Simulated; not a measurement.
# B8Os6Sc2, r2SCAN: a self-consistent calculation at fixed positions

Program: an electronic-structure code (development build), plane waves with its own PAW datasets. The cell is a slab in vacuum. It was generated, and needn't be a real material.

## Input

Lengths are in Å, energies in eV and positions fractional. Keys for the starting density, mixing and convergence are left out.

```yaml
crystal:
  lattice:
    - [3.046027, 0.0, 0.0]
    - [0.236822, -10.156568, 0.0]
    - [0.0, 0.0, 22.66003054]
  atoms:
    - { symbol: B, position: [0.615306, 0.767467, 0.38371784] }
    - { symbol: B, position: [0.708948, 0.23145, 0.53778202] }
    - { symbol: Os, position: [0.608283, 0.391578, 0.62489018] }
    - { symbol: Os, position: [0.168384, 0.881315, 0.57205234] }
    - { symbol: Os, position: [0.189738, 0.592014, 0.56324656] }
    - { symbol: Os, position: [0.586358, 0.108013, 0.61644391] }
    - { symbol: B, position: [0.704951, 0.73484, 0.52675031] }
    - { symbol: B, position: [0.731859, 0.252558, 0.39045881] }
    - { symbol: Sc, position: [0.673676, 0.004622, 0.46233676] }
    - { symbol: Sc, position: [0.643082, 0.502244, 0.45492227] }
    - { symbol: B, position: [0.160049, 0.902911, 0.37510982] }
    - { symbol: B, position: [0.135077, 0.372391, 0.53189718] }
    - { symbol: B, position: [0.155391, 0.099175, 0.54682094] }
    - { symbol: B, position: [0.154937, 0.600901, 0.38052774] }
    - { symbol: Os, position: [0.164957, 0.749895, 0.45419819] }
    - { symbol: Os, position: [0.120317, 0.251209, 0.46830058] }
kpoints:
  mp_grid: { grid: [6, 2, 1], shift: [0.5, 0.0, 0.0] }
magnetization:
  spin_polarized: false
scf:
  occupations: { method: gaussian, width: 0.0431 }
  lower_state_search: "off"
hamiltonian:
  pseudopotentials: { kind: paw }
  xc: r2scan
efield:
  axis: 3
  dipole_correction: true
basis:
  ecutwfc: 500
```

## Result

- Free energy: -73903.4419 eV per cell, -4618.9651 eV per atom (its zero depends on the PAW datasets)
- Energy extrapolated to zero smearing: -73903.4381 eV per cell
- Valence electrons: 142
- k-points at the start of the run: 6
- Spin: not polarised

Electrons near each atom are the smooth valence density's integral over a sphere (radii in Å: B 1.15, Os 1.40, Sc 1.40). The spheres may overlap, only waves up to 11 Å⁻¹ are summed, and the values aren't ionic charges.

| Atom | Electrons |
|---|---|
| B 1 | 2.74 |
| B 2 | 3.12 |
| Os 3 | 14.39 |
| Os 4 | 14.62 |
| Os 5 | 14.73 |
| Os 6 | 14.75 |
| B 7 | 3.01 |
| B 8 | 2.29 |
| Sc 9 | 9.51 |
| Sc 10 | 9.61 |
| B 11 | 2.36 |
| B 12 | 3.07 |
| B 13 | 3.08 |
| B 14 | 2.38 |
| Os 15 | 15.19 |
| Os 16 | 15.46 |

Long-wave Fourier components of the smooth valence density, as its integral over the cell times exp(-iG·r), in electrons:

| h k l | d, Å | Re | Im |
|---|---|---|---|
| 0 0 1 | 22.660 | -124 | 16.3 |
| 0 0 2 | 11.330 | 78.0 | -22.6 |
| 0 1 0 | 10.157 | -1.02 | -0.98 |
| 0 1 1 | 9.268 | 10.7 | -1.33 |
| 0 1 -1 | 9.268 | -9.14 | -1.45 |
| 0 1 2 | 7.563 | -12.3 | 5.57 |
| 0 1 -2 | 7.563 | 11.6 | 7.13 |
| 0 0 3 | 7.553 | -27.0 | 15.0 |
| 0 1 3 | 6.061 | 4.60 | -7.28 |
| 0 1 -3 | 6.061 | -3.70 | -11.1 |
| 0 0 4 | 5.665 | -9.26 | 2.29 |
| 0 2 0 | 5.078 | -3.45 | 0.19 |
| 0 2 1 | 4.955 | 3.47 | 9.55 |
| 0 2 -1 | 4.955 | 5.39 | -8.09 |

This state isn't known to be the ground state.
